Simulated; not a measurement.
# S2Au3Cs, a composed functional: a self-consistent calculation at fixed positions

Program: an electronic-structure code (development build), plane waves with its own PAW datasets. The cell is a known structure type with other elements put in, then strained and with its atoms displaced. It was generated, and needn't be a real material.

## Input

Lengths are in Å, energies in eV and positions fractional. Keys for the starting density, mixing and convergence are left out.

```yaml
crystal:
  lattice:
    - [6.192958, -0.046159, 0.055298]
    - [-3.136454, 5.355314, -0.062155]
    - [0.045825, -0.033019, 5.226997]
  atoms:
    - { symbol: S, position: [0.636608, 0.299846, 0.296666] }
    - { symbol: S, position: [0.307659, 0.627717, 0.717243] }
    - { symbol: Au, position: [0.460941, 0.947648, 0.962761] }
    - { symbol: Au, position: [0.984049, 0.496175, 0.015737] }
    - { symbol: Au, position: [0.530379, 0.483387, 0.989493] }
    - { symbol: Cs, position: [0.023424, 0.967296, 0.466799] }
kpoints:
  mp_grid: { grid: [2, 2, 2], shift: [0, 0, 0] }
magnetization:
  spin_polarized: false
scf:
  occupations: { method: fermi_dirac }
hamiltonian:
  pseudopotentials: { kind: paw }
  xc:
    exchange: pbe
    correlation: pbe
    exx: { coeff: 0.332, omega: 0.108 }
basis:
  ecutwfc: 420
```

## Result

The hybrid ran on the mesh above. Its free energy and density were then corrected to a 4×4×4 mesh, by adding the change that a PBE run showed between the two meshes.

- Free energy: -46945.2294 eV per cell, -7824.2049 eV per atom (its zero depends on the PAW datasets)
- Valence electrons: 78
- k-points at the start of the run: 8
- Spin: not polarised

Electrons near each atom are the smooth valence density's integral over a sphere (radii in Å: S 1.32, Au 1.40, Cs 1.40). The spheres may overlap, only waves up to 11 Å⁻¹ are summed, and the values aren't ionic charges.

| Atom | Electrons |
|---|---|
| S 1 | 5.49 |
| S 2 | 5.70 |
| Au 3 | 18.06 |
| Au 4 | 17.99 |
| Au 5 | 17.95 |
| Cs 6 | 6.69 |

Long-wave Fourier components of the smooth valence density, as the integral over the cell of the density times exp(-iG·r), in electrons:

| h k l | d, Å | Re | Im |
|---|---|---|---|
| 1 -1 0 | 5.389 | -15.5 | -6.50 |
| 0 1 0 | 5.332 | -15.7 | 3.30 |
| 1 0 0 | 5.320 | -14.2 | -0.97 |
| 0 0 1 | 5.226 | 39.3 | 2.02 |
| 1 -1 1 | 3.793 | -23.6 | -3.83 |
| 0 1 -1 | 3.756 | -11.6 | 0.93 |
| 1 0 1 | 3.745 | -9.71 | -4.00 |
| 1 0 -1 | 3.712 | -22.3 | 6.43 |
| 1 -1 -1 | 3.712 | -10.5 | -0.76 |
| 0 1 1 | 3.709 | -24.3 | 3.47 |
| 1 -2 0 | 3.102 | -2.22 | 7.01 |
| 2 -1 0 | 3.096 | -2.51 | 4.62 |
| 1 1 0 | 3.063 | -1.99 | -6.74 |
| 2 -2 0 | 2.695 | 29.2 | -7.37 |

This state isn't known to be the ground state.
